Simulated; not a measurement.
# Si4Ir4, r2SCAN: a self-consistent calculation at fixed positions

Program: an electronic-structure code (development build), plane waves with its own PAW datasets. The cell is a known structure type with other elements put in, then strained and with its atoms displaced. It was generated, and needn't be a real material.

## Input

Lengths are in Å, energies in eV and positions fractional. Keys for the starting density, mixing and convergence are left out.

```yaml
crystal:
  lattice:
    - [4.706535, 0.047437, 0.013698]
    - [0.047437, 4.73197, -0.027661]
    - [0.013698, -0.027661, 4.746263]
  atoms:
    - { symbol: Si, position: [0.804084, 0.805075, 0.854973] }
    - { symbol: Si, position: [0.62327, 0.095622, 0.325231] }
    - { symbol: Si, position: [0.343323, 0.664676, 0.13286] }
    - { symbol: Si, position: [0.13573, 0.352264, 0.669324] }
    - { symbol: Ir, position: [0.145665, 0.174838, 0.149426] }
    - { symbol: Ir, position: [0.336888, 0.85634, 0.688769] }
    - { symbol: Ir, position: [0.651529, 0.421629, 0.853322] }
    - { symbol: Ir, position: [0.849257, 0.658641, 0.376321] }
kpoints:
  mp_grid: { grid: [4, 4, 4], shift: [0.0, 0.0, 0.0] }
magnetization:
  spin_polarized: false
scf:
  occupations: { method: fermi_dirac, width: 0.0307 }
  lower_state_search: "off"
hamiltonian:
  pseudopotentials: { kind: paw }
  xc: r2scan
basis:
  ecutwfc: 500
```

## Result

- Free energy: -50352.0818 eV per cell, -6294.0102 eV per atom (its zero depends on the PAW datasets)
- Energy extrapolated to zero smearing: -50352.0807 eV per cell
- Valence electrons: 84
- k-points at the start of the run: 36
- Spin: not polarised

Electrons near each atom are the smooth valence density's integral over a sphere (radii in Å: Si 1.40, Ir 1.40). The spheres may overlap, only waves up to 11 Å⁻¹ are summed, and the values aren't ionic charges.

| Atom | Electrons |
|---|---|
| Si 1 | 4.98 |
| Si 2 | 3.84 |
| Si 3 | 4.23 |
| Si 4 | 3.98 |
| Ir 5 | 16.33 |
| Ir 6 | 16.53 |
| Ir 7 | 16.81 |
| Ir 8 | 16.48 |

Long-wave Fourier components of the smooth valence density, as the integral over the cell of the density times exp(-iG·r), in electrons:

| h k l | d, Å | Re | Im |
|---|---|---|---|
| 0 0 1 | 4.746 | 2.30 | 3.07 |
| 0 1 0 | 4.731 | -4.68 | 4.64 |
| 1 0 0 | 4.706 | 0.61 | -0.14 |
| 1 1 0 | 3.370 | -3.48 | -22.8 |
| 0 1 -1 | 3.370 | 3.68 | -14.2 |
| 1 0 1 | 3.352 | -1.99 | -20.3 |
| 1 0 -1 | 3.332 | -3.25 | 15.2 |
| 0 1 1 | 3.331 | -6.80 | -18.4 |
| 1 -1 0 | 3.303 | 5.09 | -17.6 |
| 1 1 -1 | 2.753 | 3.24 | -22.0 |
| 1 1 1 | 2.743 | 13.7 | 12.8 |
| 1 -1 1 | 2.727 | 11.0 | -13.3 |
| 1 -1 -1 | 2.696 | 3.77 | 17.1 |
| 0 0 2 | 2.373 | -10.2 | 2.48 |

This state isn't known to be the ground state.
